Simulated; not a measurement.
# Rb2H4Mg, a composed functional: a self-consistent calculation at fixed positions

Program: an electronic-structure code (development build), plane waves with its own PAW datasets. The cell is a known structure type with other elements put in, then strained and with its atoms displaced. It was generated, and needn't be a real material.

## Input

Lengths are in Å, energies in eV and positions fractional. Keys for the starting density, mixing and convergence are left out.

```yaml
crystal:
  lattice:
    - [0.006781, 4.232486, -0.001186]
    - [4.220545, 0.006781, -0.000319]
    - [2.114208, 2.121658, -7.238992]
  atoms:
    - { symbol: Rb, position: [0.368626, 0.338584, 0.251026] }
    - { symbol: Rb, position: [0.636165, 0.651494, 0.71309] }
    - { symbol: H, position: [0.477884, 0.00032, 0.018234] }
    - { symbol: H, position: [0.978265, 0.483707, 0.998391] }
    - { symbol: Mg, position: [0.022465, 0.003045, 0.983149] }
    - { symbol: H, position: [0.161331, 0.139794, 0.710816] }
    - { symbol: H, position: [0.892954, 0.881646, 0.261769] }
kpoints:
  mp_grid: { grid: [5, 5, 3], shift: [0.5, 0.0, 0.5] }
magnetization:
  spin_polarized: false
scf:
  occupations: { method: fermi_dirac }
  lower_state_search: "off"
hamiltonian:
  pseudopotentials: { kind: paw }
  xc: { exchange: { slater: 0.24, b88: 0.76 }, correlation: pbe }
basis:
  ecutwfc: 420
```

## Result

- Free energy: -8468.8659 eV per cell, -1209.8380 eV per atom (its zero depends on the PAW datasets)
- Energy extrapolated to zero smearing: -8468.8659 eV per cell
- Valence electrons: 32
- k-points at the start of the run: 38
- Spin: not polarised

Electrons near each atom are the smooth valence density's integral over a sphere (radii in Å: Rb 1.40, H 0.66, Mg 1.40). The spheres may overlap, only waves up to 11 Å⁻¹ are summed, and the values aren't ionic charges.

| Atom | Electrons |
|---|---|
| Rb 1 | 7.49 |
| Rb 2 | 7.46 |
| H 3 | 0.63 |
| H 4 | 0.63 |
| Mg 5 | 8.95 |
| H 6 | 0.62 |
| H 7 | 0.61 |

Long-wave Fourier components of the smooth valence density, as its integral over the cell times exp(-iG·r), in electrons:

| h k l | d, Å | Re | Im |
|---|---|---|---|
| 0 0 1 | 7.238 | 9.09 | 0.59 |
| 1 0 1 | 4.063 | 1.70 | -1.01 |
| 1 0 0 | 4.062 | 1.58 | -1.23 |
| 0 1 1 | 4.052 | 0.58 | -0.74 |
| 0 1 0 | 4.052 | 3.00 | -0.54 |
| 0 0 2 | 3.619 | -2.36 | -1.08 |
| 1 0 2 | 3.183 | 13.0 | 2.25 |
| 1 0 -1 | 3.181 | 12.9 | -2.46 |
| 0 1 2 | 3.177 | 12.0 | 2.61 |
| 0 1 -1 | 3.177 | 13.7 | -1.34 |
| 1 1 1 | 2.993 | 15.3 | 0.20 |
| 1 -1 0 | 2.984 | 15.3 | -1.55 |
| 1 1 2 | 2.767 | 5.05 | 0.23 |
| 1 1 0 | 2.766 | 3.23 | -1.37 |

This state isn't known to be the ground state.
